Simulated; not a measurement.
# FeSc3Cl4Sb4Hg2, PBEsol: a self-consistent calculation at fixed positions

Program: an electronic-structure code (development build), plane waves with its own PAW datasets. The cell is a stack of two films. It was generated, and needn't be a real material.

## Input

Lengths are in Å, energies in eV and positions fractional. Keys for the starting density, mixing and convergence are left out.

```yaml
crystal:
  lattice:
    - [8.496206, 0.066856, 0.315449]
    - [0.555935, 4.061558, 0.096011]
    - [0.3545, 0.175949, 9.845353]
  atoms:
    - { symbol: Fe, position: [0.034277, 0.358487, 0.329789] }
    - { symbol: Sc, position: [0.145796, 0.831404, 0.085274] }
    - { symbol: Sc, position: [0.691709, 0.017315, 0.222165] }
    - { symbol: Sc, position: [0.344442, 0.728356, 0.414416] }
    - { symbol: Cl, position: [0.396441, 0.215043, 0.042037] }
    - { symbol: Cl, position: [0.313556, 0.276555, 0.234] }
    - { symbol: Cl, position: [0.892893, 0.436834, 0.110974] }
    - { symbol: Cl, position: [0.724358, 0.488815, 0.439077] }
    - { symbol: Sb, position: [0.955058, 0.080015, 0.620586] }
    - { symbol: Sb, position: [0.30109, 0.594118, 0.878703] }
    - { symbol: Sb, position: [0.647438, 0.133512, 0.872703] }
    - { symbol: Sb, position: [0.634508, 0.590776, 0.621865] }
    - { symbol: Hg, position: [0.389959, 0.083252, 0.632125] }
    - { symbol: Hg, position: [0.892219, 0.579301, 0.860122] }
kpoints:
  mp_grid: { grid: [2, 5, 2], shift: [0.5, 0.0, 0.5] }
magnetization:
  spin_polarized: false
scf:
  occupations: { method: gaussian, width: 0.0203 }
  lower_state_search: "off"
hamiltonian:
  pseudopotentials: { kind: paw }
  xc: pbesol
basis:
  ecutwfc: 420
```

## Result

- Free energy: -67984.9965 eV per cell, -4856.0712 eV per atom (its zero depends on the PAW datasets)
- Energy extrapolated to zero smearing: -67984.9936 eV per cell
- Valence electrons: 177
- k-points at the start of the run: 10
- Spin: not polarised

Electrons near each atom are the smooth valence density's integral over a sphere (radii in Å: Fe 1.40, Sc 1.40, Cl 1.28, Sb 1.40, Hg 1.40). The spheres may overlap, only waves up to 11 Å⁻¹ are summed, and the values aren't ionic charges.

| Atom | Electrons |
|---|---|
| Fe 1 | 15.18 |
| Sc 2 | 9.56 |
| Sc 3 | 9.29 |
| Sc 4 | 9.37 |
| Cl 5 | 6.68 |
| Cl 6 | 6.54 |
| Cl 7 | 6.26 |
| Cl 8 | 6.67 |
| Sb 9 | 12.91 |
| Sb 10 | 13.30 |
| Sb 11 | 13.08 |
| Sb 12 | 13.70 |
| Hg 13 | 18.67 |
| Hg 14 | 18.65 |

Long-wave Fourier components of the smooth valence density, as its integral over the cell times exp(-iG·r), in electrons:

| h k l | d, Å | Re | Im |
|---|---|---|---|
| 0 0 1 | 9.821 | -0.84 | 19.2 |
| 1 0 0 | 8.395 | -0.09 | 2.20 |
| 1 0 1 | 6.604 | -3.85 | -13.8 |
| 1 0 -1 | 6.179 | 20.3 | 14.1 |
| 0 0 2 | 4.910 | -6.44 | 3.45 |
| 1 0 2 | 4.369 | -10.4 | 5.29 |
| 2 0 0 | 4.197 | -1.96 | 21.3 |
| 1 0 -2 | 4.119 | -2.68 | -19.0 |
| 0 1 0 | 4.055 | -8.24 | -9.54 |
| 2 0 1 | 3.957 | -33.2 | 2.24 |
| 1 1 0 | 3.872 | -13.1 | -7.08 |
| 0 1 1 | 3.796 | -15.7 | 8.02 |
| 2 0 -1 | 3.769 | 4.69 | -3.95 |
| 0 1 -1 | 3.702 | 0.25 | 4.30 |

This state isn't known to be the ground state.
